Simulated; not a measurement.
# YbF4, a composed functional: a self-consistent calculation at fixed positions

Program: an electronic-structure code (development build), plane waves with its own PAW datasets. The cell is a known structure type with other elements put in, at an estimated volume. It was generated, and needn't be a real material.

## Input

Lengths are in Å, energies in eV and positions fractional. Keys for the starting density, mixing and convergence are left out.

```yaml
crystal:
  lattice:
    - [0.0, 4.289643, 0.0]
    - [4.289643, 0.0, 0.0]
    - [2.144822, 2.144822, -4.268602]
  atoms:
    - { symbol: Yb, position: [0.0, 0.0, 0.0] }
    - { symbol: F, position: [0.5, 0.0, 0.0] }
    - { symbol: F, position: [0.0, 0.5, 0.0] }
    - { symbol: F, position: [0.2277, 0.2277, 0.5446] }
    - { symbol: F, position: [0.7723, 0.7723, 0.4554] }
kpoints:
  mp_grid: { grid: [5, 5, 4], shift: [0.0, 0.0, 0.0] }
magnetization:
  spin_polarized: false
scf:
  occupations: { method: fermi_dirac }
  lower_state_search: "off"
hamiltonian:
  pseudopotentials: { kind: paw }
  xc: { exchange: { pbe: 0.26, b88: 0.74 }, correlation: lda }
basis:
  ecutwfc: 420
```

## Result

- Free energy: -17179.7536 eV per cell, -3435.9507 eV per atom (its zero depends on the PAW datasets)
- Energy extrapolated to zero smearing: -17179.5959 eV per cell
- Valence electrons: 52
- k-points at the start of the run: 33
- Spin: not polarised

Electrons near each atom are the smooth valence density's integral over a sphere (radii in Å: Yb 1.40, F 0.96). The spheres may overlap, only waves up to 11 Å⁻¹ are summed, and the values aren't ionic charges.

| Atom | Electrons |
|---|---|
| Yb 1 | 22.43 |
| F 2 | 6.73 |
| F 3 | 6.73 |
| F 4 | 6.65 |
| F 5 | 6.65 |

Long-wave Fourier components of the smooth valence density, as its integral over the cell times exp(-iG·r), in electrons:

| h k l | d, Å | Re | Im |
|---|---|---|---|
| 0 0 1 | 4.269 | 19.5 | 0.00 |
| 0 1 0 | 3.833 | 20.0 | 0.00 |
| 1 0 0 | 3.833 | 20.0 | 0.00 |
| 0 1 1 | 3.833 | 20.0 | 0.00 |
| 1 0 1 | 3.833 | 20.0 | 0.00 |
| 1 1 1 | 3.033 | 16.2 | 0.00 |
| 1 -1 0 | 3.033 | 16.2 | 0.00 |
| 1 1 0 | 2.473 | -4.71 | 0.00 |
| 1 1 2 | 2.473 | -4.71 | 0.00 |
| 1 -1 1 | 2.473 | -4.71 | 0.00 |
| 1 -1 -1 | 2.473 | -4.71 | 0.00 |
| 0 1 2 | 2.371 | 9.90 | 0.00 |
| 0 1 -1 | 2.371 | 9.90 | 0.00 |
| 1 0 2 | 2.371 | 9.90 | 0.00 |

This state isn't known to be the ground state.
